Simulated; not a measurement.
# ZrSbNiAgNMn3, r2SCAN: a self-consistent calculation at fixed positions

Program: an electronic-structure code (development build), plane waves with its own PAW datasets. The cell is a stack of two films. It was generated, and needn't be a real material.

## Input

Lengths are in Å, energies in eV and positions fractional. Keys for the starting density, mixing and convergence are left out.

```yaml
crystal:
  lattice:
    - [4.192818, 0.004579, 0.000709]
    - [-0.004579, -4.192131, 0.001648]
    - [0.001302, -0.003026, 7.706362]
  atoms:
    - { symbol: Zr, position: [0.049084, 0.053178, 0.112592] }
    - { symbol: Sb, position: [0.478523, 0.56633, 0.133331] }
    - { symbol: Ni, position: [0.092344, 0.540812, 0.309374] }
    - { symbol: Ag, position: [0.330503, 0.268344, 0.851463] }
    - { symbol: "N", position: [0.806047, 0.711503, 0.603948] }
    - { symbol: Mn, position: [0.890614, 0.319292, 0.612151] }
    - { symbol: Mn, position: [0.33985, 0.77458, 0.583966] }
    - { symbol: Mn, position: [0.817737, 0.770565, 0.847907] }
kpoints:
  mp_grid: { grid: [4, 4, 3], shift: [0.5, 0.5, 0.5] }
magnetization:
  spin_polarized: false
scf:
  occupations: { method: fermi_dirac }
  lower_state_search: "off"
hamiltonian:
  pseudopotentials: { kind: paw }
  xc: r2scan
basis:
  ecutwfc: 500
```

## Result

- Free energy: -36232.4861 eV per cell, -4529.0608 eV per atom (its zero depends on the PAW datasets)
- Energy extrapolated to zero smearing: -36232.2763 eV per cell
- Valence electrons: 114
- k-points at the start of the run: 24
- Spin: not polarised

Electrons near each atom are the smooth valence density's integral over a sphere (radii in Å: Zr 1.40, Sb 1.40, Ni 1.38, Ag 1.40, N 1.02, Mn 1.40). The spheres may overlap, only waves up to 11 Å⁻¹ are summed, and the values aren't ionic charges.

| Atom | Electrons |
|---|---|
| Zr 1 | 10.29 |
| Sb 2 | 13.64 |
| Ni 3 | 18.07 |
| Ag 4 | 18.34 |
| N 5 | 5.07 |
| Mn 6 | 14.99 |
| Mn 7 | 14.37 |
| Mn 8 | 14.71 |

Long-wave Fourier components of the smooth valence density, as its integral over the cell times exp(-iG·r), in electrons:

| h k l | d, Å | Re | Im |
|---|---|---|---|
| 0 0 1 | 7.706 | 2.96 | 11.8 |
| 1 0 0 | 4.193 | 11.6 | -13.5 |
| 0 1 0 | 4.192 | -22.0 | 7.74 |
| 0 0 2 | 3.853 | -10.5 | -8.24 |
| 0 1 1 | 3.684 | 12.9 | 6.06 |
| 1 0 1 | 3.683 | -20.6 | -7.56 |
| 1 0 -1 | 3.683 | 0.78 | 5.65 |
| 0 1 -1 | 3.681 | 1.14 | -20.0 |
| 1 -1 0 | 2.968 | 5.96 | 8.02 |
| 1 1 0 | 2.961 | -7.97 | 0.47 |
| 0 1 2 | 2.838 | 15.2 | -1.20 |
| 1 0 2 | 2.838 | -1.90 | 7.85 |
| 1 0 -2 | 2.837 | -12.6 | -2.03 |
| 0 1 -2 | 2.836 | 6.81 | 3.75 |

This state isn't known to be the ground state.
